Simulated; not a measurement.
# Zr2Al4C5, r2SCAN: a self-consistent calculation at fixed positions

Program: an electronic-structure code (development build), plane waves with its own PAW datasets. The cell is a slab in vacuum. It was generated, and needn't be a real material.

## Input

Lengths are in Å, energies in eV and positions fractional. Keys for the starting density, mixing and convergence are left out.

```yaml
crystal:
  lattice:
    - [3.414499, 0.0, 0.0]
    - [1.61929, 13.973292, 0.0]
    - [0.0, 0.0, 19.18614175]
  atoms:
    - { symbol: Zr, position: [0.983513, 0.880032, 0.5569719] }
    - { symbol: Al, position: [0.595541, 0.519069, 0.48391724] }
    - { symbol: Al, position: [0.387107, 0.054338, 0.51781188] }
    - { symbol: C, position: [0.836095, 0.987212, 0.46100099] }
    - { symbol: C, position: [0.5194, 0.789329, 0.50338252] }
    - { symbol: Al, position: [0.795171, 0.204559, 0.46975171] }
    - { symbol: Zr, position: [0.019855, 0.699424, 0.4430281] }
    - { symbol: C, position: [0.084738, 0.575203, 0.54765847] }
    - { symbol: C, position: [0.27716, 0.185009, 0.52001047] }
    - { symbol: Al, position: [0.212588, 0.3304, 0.52820112] }
    - { symbol: C, position: [0.733722, 0.382819, 0.48289233] }
kpoints:
  mp_grid: { grid: [5, 2, 1], shift: [0.0, 0.5, 0.0] }
magnetization:
  spin_polarized: false
scf:
  occupations: { method: fermi_dirac, width: 0.1345 }
  lower_state_search: "off"
hamiltonian:
  pseudopotentials: { kind: paw }
  xc: r2scan
efield:
  axis: 3
  dipole_correction: true
basis:
  ecutwfc: 500
```

## Result

- Free energy: -11795.4620 eV per cell, -1072.3147 eV per atom (its zero depends on the PAW datasets)
- Energy extrapolated to zero smearing: -11795.2143 eV per cell
- Valence electrons: 56
- k-points at the start of the run: 5
- Spin: not polarised

Electrons near each atom are the smooth valence density's integral over a sphere (radii in Å: Zr 1.40, Al 1.40, C 1.06). The spheres may overlap, only waves up to 11 Å⁻¹ are summed, and the values aren't ionic charges.

| Atom | Electrons |
|---|---|
| Zr 1 | 9.92 |
| Al 2 | 2.26 |
| Al 3 | 2.57 |
| C 4 | 3.37 |
| C 5 | 3.52 |
| Al 6 | 2.36 |
| Zr 7 | 9.82 |
| C 8 | 3.24 |
| C 9 | 4.00 |
| Al 10 | 2.46 |
| C 11 | 3.74 |

Long-wave Fourier components of the smooth valence density, as its integral over the cell times exp(-iG·r), in electrons:

| h k l | d, Å | Re | Im |
|---|---|---|---|
| 0 0 1 | 19.186 | -52.9 | 0.37 |
| 0 1 0 | 13.973 | 4.07 | 12.7 |
| 0 1 1 | 11.295 | -3.06 | -8.78 |
| 0 1 -1 | 11.295 | -4.48 | -14.2 |
| 0 0 2 | 9.593 | 44.3 | -0.66 |
| 0 1 2 | 7.909 | 1.73 | 3.41 |
| 0 1 -2 | 7.909 | 4.21 | 12.9 |
| 0 2 0 | 6.987 | -6.09 | 3.20 |
| 0 2 1 | 6.565 | 1.86 | -0.74 |
| 0 2 -1 | 6.565 | 9.71 | -5.41 |
| 0 0 3 | 6.395 | -32.7 | 0.83 |
| 0 1 3 | 5.815 | -0.37 | 2.08 |
| 0 1 -3 | 5.815 | -3.39 | -9.32 |
| 0 2 2 | 5.648 | 1.92 | -1.34 |

This state isn't known to be the ground state.
